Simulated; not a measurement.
# Ag2Cd4Ga2S8, a composed functional: a self-consistent calculation at fixed positions

Program: an electronic-structure code (development build), plane waves with its own PAW datasets. The cell matches entry 2205826 of the Crystallography Open Database, at 1.030 times its volume per atom.

## Input

Lengths are in Å, energies in eV and positions fractional. Keys for the starting density, mixing and convergence are left out.

```yaml
crystal:
  lattice:
    - [8.219556, 0.0, 0.0]
    - [0.0, 7.007652, 0.0]
    - [0.0, 0.0, 6.666328]
  atoms:
    - { symbol: Ag, position: [0.0, 0.33896, 0.50805] }
    - { symbol: Ag, position: [0.5, 0.66104, 0.00805] }
    - { symbol: Cd, position: [0.25226, 0.82638, 0.51089] }
    - { symbol: Cd, position: [0.24774, 0.17362, 0.01089] }
    - { symbol: Cd, position: [0.74774, 0.82638, 0.51089] }
    - { symbol: Cd, position: [0.75226, 0.17362, 0.01089] }
    - { symbol: Ga, position: [0.5, 0.32571, 0.50781] }
    - { symbol: Ga, position: [0.0, 0.67429, 0.00781] }
    - { symbol: S, position: [0.26431, 0.1725, 0.3949] }
    - { symbol: S, position: [0.23569, 0.8275, 0.8949] }
    - { symbol: S, position: [0.73569, 0.1725, 0.3949] }
    - { symbol: S, position: [0.76431, 0.8275, 0.8949] }
    - { symbol: S, position: [0.0, 0.6778, 0.3619] }
    - { symbol: S, position: [0.5, 0.3222, 0.8619] }
    - { symbol: S, position: [0.5, 0.6394, 0.3949] }
    - { symbol: S, position: [0.0, 0.3606, 0.8949] }
kpoints:
  mp_grid: { grid: [3, 3, 3], shift: [0.0, 0.5, 0.0] }
magnetization:
  spin_polarized: false
scf:
  occupations: { method: gaussian, width: 0.2268 }
  lower_state_search: "off"
hamiltonian:
  pseudopotentials: { kind: paw }
  xc: { exchange: r2scan, correlation: pbe }
total_charge: 1
basis:
  ecutwfc: 500
```

## Result

- Free energy: -63123.1320 eV per cell, -3945.1957 eV per atom (its zero depends on the PAW datasets)
- Energy extrapolated to zero smearing: -63123.0324 eV per cell
- Valence electrons: 191
- k-points at the start of the run: 8
- Spin: not polarised

Electrons near each atom are the smooth valence density's integral over a sphere (radii in Å: Ag 1.40, Cd 1.40, Ga 1.40, S 1.32). The spheres may overlap, only waves up to 11 Å⁻¹ are summed, and the values aren't ionic charges.

| Atom | Electrons |
|---|---|
| Ag 1 | 17.95 |
| Ag 2 | 17.95 |
| Cd 3 | 18.67 |
| Cd 4 | 18.67 |
| Cd 5 | 18.67 |
| Cd 6 | 18.67 |
| Ga 7 | 12.07 |
| Ga 8 | 12.07 |
| S 9 | 5.37 |
| S 10 | 5.37 |
| S 11 | 5.37 |
| S 12 | 5.37 |
| S 13 | 5.38 |
| S 14 | 5.38 |
| S 15 | 5.38 |
| S 16 | 5.38 |

Long-wave Fourier components of the smooth valence density, as its integral over the cell times exp(-iG·r), in electrons:

| h k l | d, Å | Re | Im |
|---|---|---|---|
| 0 1 0 | 7.008 | 2.89 | 0.00 |
| 1 1 0 | 5.333 | 0.00 | -6.19 |
| 1 -1 0 | 5.333 | 0.00 | 6.19 |
| 1 0 1 | 5.178 | -6.84 | 0.14 |
| 1 0 -1 | 5.178 | -6.84 | -0.14 |
| 0 1 1 | 4.830 | -1.08 | -11.1 |
| 0 1 -1 | 4.830 | 1.08 | -11.1 |
| 1 1 1 | 4.164 | 5.73 | -0.37 |
| 1 1 -1 | 4.164 | 5.73 | 0.37 |
| 1 -1 1 | 4.164 | 5.73 | -0.37 |
| 1 -1 -1 | 4.164 | 5.73 | 0.37 |
| 2 0 0 | 4.110 | -12.3 | 0.00 |
| 2 1 0 | 3.545 | -64.6 | 0.00 |
| 2 -1 0 | 3.545 | -64.6 | 0.00 |

This state isn't known to be the ground state.
